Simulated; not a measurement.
# Pb2Se2S8, r2SCAN with spin-orbit coupling: a self-consistent calculation at fixed positions

Program: an electronic-structure code (development build), plane waves with its own PAW datasets. The cell is a known structure type with other elements put in, at an estimated volume. It was generated, and needn't be a real material.

## Input

Lengths are in Å, energies in eV and positions fractional. Keys for the starting density, mixing and convergence are left out.

```yaml
crystal:
  lattice:
    - [0.0, 5.596702, 0.0]
    - [6.125136, 0.0, 0.0]
    - [-1.926088, 2.798351, -6.717117]
  atoms:
    - { symbol: Pb, position: [0.74139, 0.25, 0.0] }
    - { symbol: Pb, position: [0.25861, 0.75, 0.0] }
    - { symbol: Se, position: [0.0, 0.5, 0.5] }
    - { symbol: Se, position: [0.5, 0.0, 0.5] }
    - { symbol: S, position: [0.0144, 0.4392, 0.2068] }
    - { symbol: S, position: [0.2212, 0.0608, 0.7932] }
    - { symbol: S, position: [0.9856, 0.5608, 0.7932] }
    - { symbol: S, position: [0.7788, 0.9392, 0.2068] }
    - { symbol: S, position: [0.7476, 0.8255, 0.6056] }
    - { symbol: S, position: [0.3532, 0.6745, 0.3944] }
    - { symbol: S, position: [0.2524, 0.1745, 0.3944] }
    - { symbol: S, position: [0.6468, 0.3255, 0.6056] }
kpoints:
  mp_grid: { grid: [4, 3, 3], shift: [0.0, 0.0, 0.0] }
magnetization:
  noncollinear: true
  spin_orbit: true
scf:
  occupations: { method: fermi_dirac }
hamiltonian:
  pseudopotentials: { kind: paw_fr }
  xc: r2scan
basis:
  ecutwfc: 500
```

## Result

- Free energy: -41959.9614 eV per cell, -3496.6635 eV per atom (its zero depends on the PAW datasets)
- Energy extrapolated to zero smearing: -41959.8704 eV per cell
- Valence electrons: 108
- k-points at the start of the run: 19
- Spin: spinor wavefunctions, with every site's spin moment under 0.01 μB

Electrons near each atom are the smooth valence density's integral over a sphere (radii in Å: Pb 1.40, Se 1.40, S 1.32). The spheres may overlap, only waves up to 11 Å⁻¹ are summed, and the values aren't ionic charges.

| Atom | Electrons |
|---|---|
| Pb 1 | 11.96 |
| Pb 2 | 11.96 |
| Se 3 | 16.14 |
| Se 4 | 16.14 |
| S 5 | 5.54 |
| S 6 | 5.54 |
| S 7 | 5.54 |
| S 8 | 5.54 |
| S 9 | 5.49 |
| S 10 | 5.49 |
| S 11 | 5.49 |
| S 12 | 5.49 |

Long-wave Fourier components of the smooth valence density, as its integral over the cell times exp(-iG·r), in electrons:

| h k l | d, Å | Re | Im |
|---|---|---|---|
| 0 0 1 | 6.717 | -15.5 | 0.00 |
| 1 0 0 | 5.166 | 3.85 | 0.00 |
| 1 0 1 | 5.166 | 3.85 | 0.00 |
| 1 1 0 | 4.105 | -14.0 | 0.00 |
| 1 -1 1 | 4.105 | 14.0 | 0.00 |
| 1 1 1 | 3.694 | 41.0 | 0.00 |
| 1 -1 0 | 3.694 | -41.0 | 0.00 |
| 1 0 2 | 3.497 | 5.71 | 0.00 |
| 1 0 -1 | 3.497 | 5.71 | 0.00 |
| 0 0 2 | 3.359 | 31.5 | 0.00 |
| 1 1 -1 | 3.338 | 34.8 | 0.00 |
| 1 -1 2 | 3.338 | -34.8 | 0.00 |
| 0 2 -1 | 3.020 | -31.5 | 0.00 |
| 0 2 0 | 2.944 | 7.85 | 0.00 |

This state isn't known to be the ground state.
